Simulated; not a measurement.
# SrTiO3, CAM-B3LYP: a self-consistent calculation at fixed positions

Program: an electronic-structure code (development build), plane waves with its own PAW datasets. The cell is strained, with displaced atoms. It was generated, and needn't be a real material.

## Input

Lengths are in Å, energies in eV and positions fractional. Keys for the starting density, mixing and convergence are left out.

```yaml
crystal:
  lattice:
    - [3.91437, -0.049404, 0.002678]
    - [-0.049404, 3.936721, 0.009569]
    - [0.002678, 0.009569, 3.917728]
  atoms:
    - { symbol: Sr, position: [0.958924, 0.009759, 0.976341] }
    - { symbol: Ti, position: [0.511271, 0.478299, 0.491138], spin: 1.0 }
    - { symbol: O, position: [0.00944, 0.525437, 0.496028] }
    - { symbol: O, position: [0.522633, 0.026552, 0.511905] }
    - { symbol: O, position: [0.481567, 0.47832, 0.995204] }
kpoints:
  mp_grid: { grid: [3, 3, 3], shift: [0, 0, 0] }
magnetization:
  spin_polarized: true
scf:
  occupations: { method: fermi_dirac }
hamiltonian:
  pseudopotentials: { kind: paw }
  xc: cam_b3lyp
basis:
  ecutwfc: 420
```

## Result

The hybrid ran on the mesh above. Its free energy and density were then corrected to a 5×5×5 mesh, by adding the change that a BLYP run showed between the two meshes.

- Free energy: -7781.0093 eV per cell, -1556.2019 eV per atom (its zero depends on the PAW datasets)
- Valence electrons: 40
- k-points at the start of the run: 14
- Spin: collinear, with every site's spin moment under 0.01 μB

Electrons near each atom are the smooth valence density's integral over a sphere (radii in Å: Sr 1.40, Ti 1.40, O 0.95). The spheres may overlap, only waves up to 11 Å⁻¹ are summed, and the values aren't ionic charges.

| Atom | Electrons |
|---|---|
| Sr 1 | 8.04 |
| Ti 2 | 12.07 |
| O 3 | 5.79 |
| O 4 | 5.82 |
| O 5 | 5.79 |

Long-wave Fourier components of the smooth valence density, as its integral over the cell times exp(-iG·r), in electrons:

| h k l | d, Å | Re | Im |
|---|---|---|---|
| 0 1 0 | 3.936 | -7.52 | -2.30 |
| 0 0 1 | 3.918 | -7.62 | 0.85 |
| 1 0 0 | 3.913 | -7.67 | 1.98 |
| 1 -1 0 | 2.811 | 6.26 | -0.71 |
| 0 1 1 | 2.783 | 6.54 | 1.41 |
| 1 0 1 | 2.771 | 6.08 | 0.14 |
| 0 1 -1 | 2.770 | 6.34 | -1.18 |
| 1 0 -1 | 2.767 | 6.41 | -0.69 |
| 1 1 0 | 2.741 | 6.50 | 4.60 |
| 1 -1 -1 | 2.286 | 8.59 | 2.45 |
| 1 -1 1 | 2.281 | 8.15 | 2.56 |
| 1 1 1 | 2.251 | 7.66 | -0.71 |
| 1 1 -1 | 2.241 | 7.91 | -0.83 |
| 0 2 0 | 1.968 | 15.2 | -0.18 |

This state isn't known to be the ground state. A hybrid can settle in a wrong state on a partly filled d or f shell, so these values are doubtful.
